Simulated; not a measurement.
# W2Sn2B2, PBE: a self-consistent calculation at fixed positions

Program: an electronic-structure code (development build), plane waves with its own PAW datasets. The cell is a known structure type with other elements put in, at an estimated volume. It was generated, and needn't be a real material.

## Input

Lengths are in Å, energies in eV and positions fractional. Keys for the starting density, mixing and convergence are left out.

```yaml
crystal:
  lattice:
    - [3.442664, 0.0, 0.0]
    - [1.721332, -7.476471, 0.0]
    - [0.0, 0.0, -3.335565]
  atoms:
    - { symbol: W, position: [0.91002, 0.17996, 0.75] }
    - { symbol: W, position: [0.08998, 0.82004, 0.25] }
    - { symbol: Sn, position: [0.30058, 0.39884, 0.25] }
    - { symbol: Sn, position: [0.69942, 0.60116, 0.75] }
    - { symbol: B, position: [0.4645, 0.071, 0.25] }
    - { symbol: B, position: [0.5355, 0.929, 0.75] }
kpoints:
  mp_grid: { grid: [5, 3, 5], shift: [0.0, 0.5, 0.5] }
magnetization:
  spin_polarized: false
scf:
  occupations: { method: gaussian, width: 0.0934 }
  lower_state_search: "off"
hamiltonian:
  pseudopotentials: { kind: paw }
  xc: pbe
basis:
  ecutwfc: 420
```

## Result

- Free energy: -33126.3638 eV per cell, -5521.0606 eV per atom (its zero depends on the PAW datasets)
- Energy extrapolated to zero smearing: -33126.3573 eV per cell
- Valence electrons: 62
- k-points at the start of the run: 24
- Spin: not polarised

Electrons near each atom are the smooth valence density's integral over a sphere (radii in Å: W 1.40, Sn 1.40, B 1.15). The spheres may overlap, only waves up to 11 Å⁻¹ are summed, and the values aren't ionic charges.

| Atom | Electrons |
|---|---|
| W 1 | 12.37 |
| W 2 | 12.37 |
| Sn 3 | 12.62 |
| Sn 4 | 12.62 |
| B 5 | 2.85 |
| B 6 | 2.85 |

Long-wave Fourier components of the smooth valence density, as its integral over the cell times exp(-iG·r), in electrons:

| h k l | d, Å | Re | Im |
|---|---|---|---|
| 0 1 0 | 7.476 | -4.89 | 0.00 |
| 0 2 0 | 3.738 | -3.66 | 0.00 |
| 1 0 0 | 3.355 | 5.29 | 0.00 |
| 1 1 0 | 3.355 | 5.29 | 0.00 |
| 0 1 1 | 3.046 | 2.46 | 0.00 |
| 0 1 -1 | 3.046 | -2.46 | 0.00 |
| 1 2 0 | 2.833 | 8.99 | 0.00 |
| 1 -1 0 | 2.833 | 8.99 | 0.00 |
| 0 3 0 | 2.492 | -6.14 | 0.00 |
| 0 2 1 | 2.489 | 20.3 | 0.00 |
| 0 2 -1 | 2.489 | -20.3 | 0.00 |
| 1 0 1 | 2.365 | -18.2 | 0.00 |
| 1 0 -1 | 2.365 | 18.2 | 0.00 |
| 1 1 1 | 2.365 | 18.2 | 0.00 |

This state isn't known to be the ground state.
